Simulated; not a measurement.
# P2Tl2O8, PBE: a self-consistent calculation at fixed positions

Program: an electronic-structure code (development build), plane waves with its own PAW datasets. The cell is a slab in vacuum. It was generated, and needn't be a real material.

## Input

Lengths are in Å, energies in eV and positions fractional. Keys for the starting density, mixing and convergence are left out.

```yaml
crystal:
  lattice:
    - [7.040789, 0.0, 0.0]
    - [-0.218044, 4.708565, 0.0]
    - [0.0, 0.0, 16.620601]
  atoms:
    - { symbol: P, position: [0.752043, 0.314732, 0.037573] }
    - { symbol: P, position: [0.251503, 0.368928, 0.224297] }
    - { symbol: Tl, position: [0.992404, 0.833188, 0.130232] }
    - { symbol: Tl, position: [0.49013, 0.840218, 0.131997] }
    - { symbol: O, position: [0.74472, 0.615941, 0.07046] }
    - { symbol: O, position: [0.240196, 0.055667, 0.189991] }
    - { symbol: O, position: [0.246416, 0.70794, 0.053623] }
    - { symbol: O, position: [0.734316, 0.964867, 0.205884] }
    - { symbol: O, position: [0.930171, 0.162321, 0.065468] }
    - { symbol: O, position: [0.407492, 0.500384, 0.198585] }
    - { symbol: O, position: [0.0585, 0.513045, 0.196556] }
    - { symbol: O, position: [0.561012, 0.162362, 0.065353] }
kpoints:
  mp_grid: { grid: [3, 4, 1], shift: [0.0, 0.5, 0.0] }
magnetization:
  spin_polarized: false
scf:
  occupations: { method: fermi_dirac }
  lower_state_search: "off"
hamiltonian:
  pseudopotentials: { kind: paw }
  xc: pbe
basis:
  ecutwfc: 420
```

## Result

- Free energy: -28925.0879 eV per cell, -2410.4240 eV per atom (its zero depends on the PAW datasets)
- Energy extrapolated to zero smearing: -28925.0125 eV per cell
- Valence electrons: 84
- k-points at the start of the run: 6
- Spin: not polarised

Electrons near each atom are the smooth valence density's integral over a sphere (radii in Å: P 1.39, Tl 1.40, O 0.95). The spheres may overlap, only waves up to 11 Å⁻¹ are summed, and the values aren't ionic charges.

| Atom | Electrons |
|---|---|
| P 1 | 8.10 |
| P 2 | 9.03 |
| Tl 3 | 11.69 |
| Tl 4 | 11.68 |
| O 5 | 5.89 |
| O 6 | 5.84 |
| O 7 | 5.41 |
| O 8 | 5.43 |
| O 9 | 5.89 |
| O 10 | 6.19 |
| O 11 | 5.83 |
| O 12 | 5.89 |

Long-wave Fourier components of the smooth valence density, as its integral over the cell times exp(-iG·r), in electrons:

| h k l | d, Å | Re | Im |
|---|---|---|---|
| 0 0 1 | 16.621 | 52.2 | -56.2 |
| 0 0 2 | 8.310 | -4.26 | -57.3 |
| 1 0 0 | 7.033 | 0.21 | -0.80 |
| 1 0 1 | 6.477 | -4.91 | 4.28 |
| 1 0 -1 | 6.477 | 5.24 | 4.58 |
| 0 0 3 | 5.540 | -25.5 | -20.3 |
| 1 0 2 | 5.369 | 0.40 | 11.1 |
| 1 0 -2 | 5.369 | -0.40 | 11.6 |
| 0 1 0 | 4.709 | 6.55 | 10.9 |
| 0 1 1 | 4.530 | 13.7 | 2.91 |
| 0 1 -1 | 4.530 | -3.30 | 12.2 |
| 1 0 3 | 4.352 | 9.79 | 7.98 |
| 1 0 -3 | 4.352 | -10.3 | 8.31 |
| 0 0 4 | 4.155 | -9.15 | 1.57 |

This state isn't known to be the ground state.
